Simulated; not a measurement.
# CsO2Cu3, a composed functional: a self-consistent calculation at fixed positions

Program: an electronic-structure code (development build), plane waves with its own PAW datasets. The cell matches entry 1534985 of the Crystallography Open Database, at 1.042 times its volume per atom.

## Input

Lengths are in Å, energies in eV and positions fractional. Keys for the starting density, mixing and convergence are left out.

```yaml
crystal:
  lattice:
    - [5.32197242, 0.0, 0.0]
    - [-2.66098621, 4.6089599, 0.0]
    - [0.0, 0.0, 5.51660456]
  atoms:
    - { symbol: Cs, position: [0.0, 0.0, 0.5], spin: 0.0 }
    - { symbol: O, position: [0.3333, 0.6667, 0.19], spin: 0.0 }
    - { symbol: O, position: [0.6667, 0.3333, 0.81], spin: 0.0 }
    - { symbol: Cu, position: [0.5, 0.5, 0.0], spin: 1.0 }
    - { symbol: Cu, position: [0.5, 0.0, 0.0], spin: -1.0 }
    - { symbol: Cu, position: [0.0, 0.5, 0.0], spin: 1.0 }
kpoints:
  mp_grid: { grid: [4, 4, 3], shift: [0, 0, 0] }
magnetization:
  spin_polarized: true
scf:
  occupations: { method: fermi_dirac }
hamiltonian:
  pseudopotentials: { kind: paw }
  xc:
    exchange: pbe
    correlation: pbe
    exx: { coeff: 0.274, omega: 0.126 }
total_charge: 2
basis:
  ecutwfc: 420
```

## Result

- Free energy: -26691.5844 eV per cell, -4448.5974 eV per atom (its zero depends on the PAW datasets)
- Energy extrapolated to zero smearing: -26691.5782 eV per cell
- Valence electrons: 76
- k-points at the start of the run: 26
- Spin: collinear
- Total spin moment of the cell: about 2.0 μB

Electrons near each atom are the smooth valence density's integral over a sphere (radii in Å: Cs 1.40, O 0.95, Cu 1.40). The spheres may overlap, only waves up to 11 Å⁻¹ are summed, and the values aren't ionic charges. The spin moments are the program's own, from other spheres that don't overlap.

| Atom | Electrons | Spin moment, μB |
|---|---|---|
| Cs 1 | 6.61 | 0.01 |
| O 2 | 5.63 | 0.08 |
| O 3 | 5.63 | 0.08 |
| Cu 4 | 18.74 | 0.54 |
| Cu 5 | 18.74 | 0.55 |
| Cu 6 | 18.74 | 0.55 |

Long-wave Fourier components of the smooth valence density, as its integral over the cell times exp(-iG·r), in electrons:

| h k l | d, Å | Re | Im |
|---|---|---|---|
| 0 0 1 | 5.517 | 49.2 | 0.00 |
| 1 0 0 | 4.609 | -16.6 | 0.00 |
| 1 -1 0 | 4.609 | -16.6 | 0.00 |
| 0 1 0 | 4.609 | -16.6 | 0.00 |
| 1 0 1 | 3.537 | -29.1 | 0.00 |
| 1 0 -1 | 3.537 | -13.2 | 0.00 |
| 1 -1 1 | 3.537 | -13.2 | 0.00 |
| 1 -1 -1 | 3.537 | -29.1 | 0.00 |
| 0 1 1 | 3.537 | -13.2 | 0.00 |
| 0 1 -1 | 3.537 | -29.1 | 0.00 |
| 0 0 2 | 2.758 | 38.2 | 0.00 |
| 2 -1 0 | 2.661 | -3.20 | 0.00 |
| 1 1 0 | 2.661 | -3.20 | 0.00 |
| 1 -2 0 | 2.661 | -3.20 | 0.00 |

This state isn't known to be the ground state.
